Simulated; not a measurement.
# O6B2Tl6, PBE: a self-consistent calculation at fixed positions

Program: an electronic-structure code (development build), plane waves with its own PAW datasets. The cell matches entry 1511279 of the Crystallography Open Database, at 1.007 times its volume per atom.

## Input

Lengths are in Å, energies in eV and positions fractional. Keys for the starting density, mixing and convergence are left out.

```yaml
crystal:
  lattice:
    - [9.295675, 0.0, 0.0]
    - [-4.647838, 8.050295, 0.0]
    - [0.0, 0.0, 3.783415]
  atoms:
    - { symbol: O, position: [0.5695, 0.1593, 0.25] }
    - { symbol: O, position: [0.4102, 0.5695, 0.75] }
    - { symbol: O, position: [0.8407, 0.4102, 0.25] }
    - { symbol: O, position: [0.4305, 0.8407, 0.75] }
    - { symbol: O, position: [0.5898, 0.4305, 0.25] }
    - { symbol: O, position: [0.1593, 0.5898, 0.75] }
    - { symbol: B, position: [0.6667, 0.3333, 0.25] }
    - { symbol: B, position: [0.3334, 0.6667, 0.75] }
    - { symbol: Tl, position: [0.2963, 0.3551, 0.25] }
    - { symbol: Tl, position: [0.9412, 0.2963, 0.75] }
    - { symbol: Tl, position: [0.6449, 0.9412, 0.25] }
    - { symbol: Tl, position: [0.7037, 0.6449, 0.75] }
    - { symbol: Tl, position: [0.0588, 0.7037, 0.25] }
    - { symbol: Tl, position: [0.3551, 0.0588, 0.75] }
kpoints:
  mp_grid: { grid: [3, 3, 5], shift: [0.0, 0.0, 0.5] }
magnetization:
  spin_polarized: false
scf:
  occupations: { method: fermi_dirac }
  lower_state_search: "off"
hamiltonian:
  pseudopotentials: { kind: paw }
  xc: pbe
basis:
  ecutwfc: 420
```

## Result

- Free energy: -72385.1156 eV per cell, -5170.3654 eV per atom (its zero depends on the PAW datasets)
- Energy extrapolated to zero smearing: -72385.1156 eV per cell
- Valence electrons: 120
- k-points at the start of the run: 15
- Spin: not polarised

Electrons near each atom are the smooth valence density's integral over a sphere (radii in Å: O 0.95, B 1.15, Tl 1.40). The spheres may overlap, only waves up to 11 Å⁻¹ are summed, and the values aren't ionic charges.

| Atom | Electrons |
|---|---|
| O 1 | 5.78 |
| O 2 | 5.78 |
| O 3 | 5.78 |
| O 4 | 5.78 |
| O 5 | 5.78 |
| O 6 | 5.78 |
| B 7 | 5.00 |
| B 8 | 5.00 |
| Tl 9 | 11.18 |
| Tl 10 | 11.18 |
| Tl 11 | 11.18 |
| Tl 12 | 11.18 |
| Tl 13 | 11.18 |
| Tl 14 | 11.18 |

Long-wave Fourier components of the smooth valence density, as its integral over the cell times exp(-iG·r), in electrons:

| h k l | d, Å | Re | Im |
|---|---|---|---|
| 0 1 0 | 8.050 | -15.9 | 0.00 |
| 1 -1 0 | 8.050 | -15.9 | 0.00 |
| 1 0 0 | 8.050 | -15.9 | 0.00 |
| 1 -2 0 | 4.648 | -13.2 | 0.00 |
| 1 1 0 | 4.648 | -13.2 | 0.00 |
| 2 -1 0 | 4.648 | -13.2 | 0.00 |
| 0 2 0 | 4.025 | -1.27 | 0.00 |
| 2 -2 0 | 4.025 | -1.26 | 0.00 |
| 2 0 0 | 4.025 | -1.26 | 0.00 |
| 0 1 1 | 3.424 | -11.8 | 0.00 |
| 0 1 -1 | 3.424 | 11.8 | 0.00 |
| 1 -1 1 | 3.424 | -11.8 | 0.00 |
| 1 -1 -1 | 3.424 | 11.8 | 0.00 |
| 1 0 1 | 3.424 | 11.8 | 0.00 |

This state isn't known to be the ground state.
